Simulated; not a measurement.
# AgS, HSE06: a self-consistent calculation at fixed positions

Program: an electronic-structure code (development build), plane waves with its own PAW datasets. The cell is a known structure type with other elements put in, at an estimated volume. It was generated, and needn't be a real material.

## Input

Lengths are in Å, energies in eV and positions fractional. Keys for the starting density, mixing and convergence are left out.

```yaml
crystal:
  lattice:
    - [0.0, 2.72784, 2.72784]
    - [2.72784, 0.0, 2.72784]
    - [2.72784, 2.72784, 0.0]
  atoms:
    - { symbol: Ag, position: [0.0, 0.0, 0.0] }
    - { symbol: S, position: [0.5, 0.5, 0.5] }
kpoints:
  mp_grid: { grid: [3, 3, 3], shift: [0, 0, 0] }
magnetization:
  spin_polarized: false
scf:
  occupations: { method: methfessel_paxton, width: 0.0168 }
hamiltonian:
  pseudopotentials: { kind: paw }
  xc: hse06
basis:
  ecutwfc: 420
```

## Result

The hybrid ran on the mesh above. Its free energy and density were then corrected to a 6×6×6 mesh, by adding the change that a PBE run showed between the two meshes.

- Free energy: -8495.8292 eV per cell, -4247.9146 eV per atom (its zero depends on the PAW datasets)
- Valence electrons: 25
- k-points at the start of the run: 4
- Spin: not polarised

Electrons near each atom are the smooth valence density's integral over a sphere (radii in Å: Ag 1.40, S 1.32). The spheres may overlap, only waves up to 11 Å⁻¹ are summed, and the values aren't ionic charges.

| Atom | Electrons |
|---|---|
| Ag 1 | 17.91 |
| S 2 | 5.12 |

Long-wave Fourier components of the smooth valence density, as its integral over the cell times exp(-iG·r), in electrons:

| h k l | d, Å | Re | Im |
|---|---|---|---|
| 0 0 1 | 3.150 | 10.3 | 0.00 |
| 0 1 0 | 3.150 | 10.3 | 0.00 |
| 1 0 0 | 3.150 | 10.3 | 0.00 |
| 1 1 1 | 3.150 | 10.3 | 0.00 |
| 0 1 1 | 2.728 | 13.8 | 0.00 |
| 1 0 1 | 2.728 | 13.8 | 0.00 |
| 1 1 0 | 2.728 | 13.8 | 0.00 |
| 0 1 -1 | 1.929 | 8.64 | 0.00 |
| 1 0 -1 | 1.929 | 8.64 | 0.00 |
| 1 1 2 | 1.929 | 8.64 | 0.00 |
| 1 2 1 | 1.929 | 8.64 | 0.00 |
| 1 -1 0 | 1.929 | 8.64 | 0.00 |
| 2 1 1 | 1.929 | 8.64 | 0.00 |
| 0 1 2 | 1.645 | 5.99 | 0.00 |

This state isn't known to be the ground state.
